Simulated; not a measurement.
# TlPd3, PBE: a self-consistent calculation at fixed positions

Program: an electronic-structure code (development build), plane waves with its own PAW datasets. The cell matches entry 1522856 of the Crystallography Open Database, at 1.041 times its volume per atom.

## Input

Lengths are in Å, energies in eV and positions fractional. Keys for the starting density, mixing and convergence are left out.

```yaml
crystal:
  lattice:
    - [0.0, 4.201545, 0.0]
    - [4.201545, 0.0, 0.0]
    - [2.100772, 2.100772, -3.798719]
  atoms:
    - { symbol: Tl, position: [0.0, 0.0, 0.0] }
    - { symbol: Pd, position: [0.75, 0.25, 0.5] }
    - { symbol: Pd, position: [0.25, 0.75, 0.5] }
    - { symbol: Pd, position: [0.5, 0.5, 0.0] }
kpoints:
  mp_grid: { grid: [5, 5, 5], shift: [0.0, 0.0, 0.5] }
magnetization:
  spin_polarized: false
scf:
  occupations: { method: fermi_dirac }
  lower_state_search: "off"
hamiltonian:
  pseudopotentials: { kind: paw }
  xc: pbe
basis:
  ecutwfc: 420
```

## Result

- Free energy: -32363.5234 eV per cell, -8090.8809 eV per atom (its zero depends on the PAW datasets)
- Energy extrapolated to zero smearing: -32363.4965 eV per cell
- Valence electrons: 67
- k-points at the start of the run: 18
- Spin: not polarised

Electrons near each atom are the smooth valence density's integral over a sphere (radii in Å: Tl 1.40, Pd 1.40). The spheres may overlap, only waves up to 11 Å⁻¹ are summed, and the values aren't ionic charges.

| Atom | Electrons |
|---|---|
| Tl 1 | 11.44 |
| Pd 2 | 17.28 |
| Pd 3 | 17.28 |
| Pd 4 | 17.28 |

Long-wave Fourier components of the smooth valence density, as its integral over the cell times exp(-iG·r), in electrons:

| h k l | d, Å | Re | Im |
|---|---|---|---|
| 0 0 1 | 3.799 | -5.08 | 0.00 |
| 0 1 0 | 3.677 | -5.05 | 0.00 |
| 0 1 1 | 3.677 | -5.05 | 0.00 |
| 1 0 0 | 3.677 | -5.05 | 0.00 |
| 1 0 1 | 3.677 | -5.05 | 0.00 |
| 1 1 1 | 2.971 | -4.74 | 0.00 |
| 1 -1 0 | 2.971 | -4.74 | 0.00 |
| 1 1 0 | 2.340 | 32.4 | 0.00 |
| 1 1 2 | 2.340 | 32.4 | 0.00 |
| 1 -1 1 | 2.340 | 32.4 | 0.00 |
| 1 -1 -1 | 2.340 | 32.4 | 0.00 |
| 0 1 2 | 2.169 | -3.92 | 0.00 |
| 0 1 -1 | 2.169 | -3.92 | 0.00 |
| 1 0 2 | 2.169 | -3.92 | 0.00 |

This state isn't known to be the ground state.
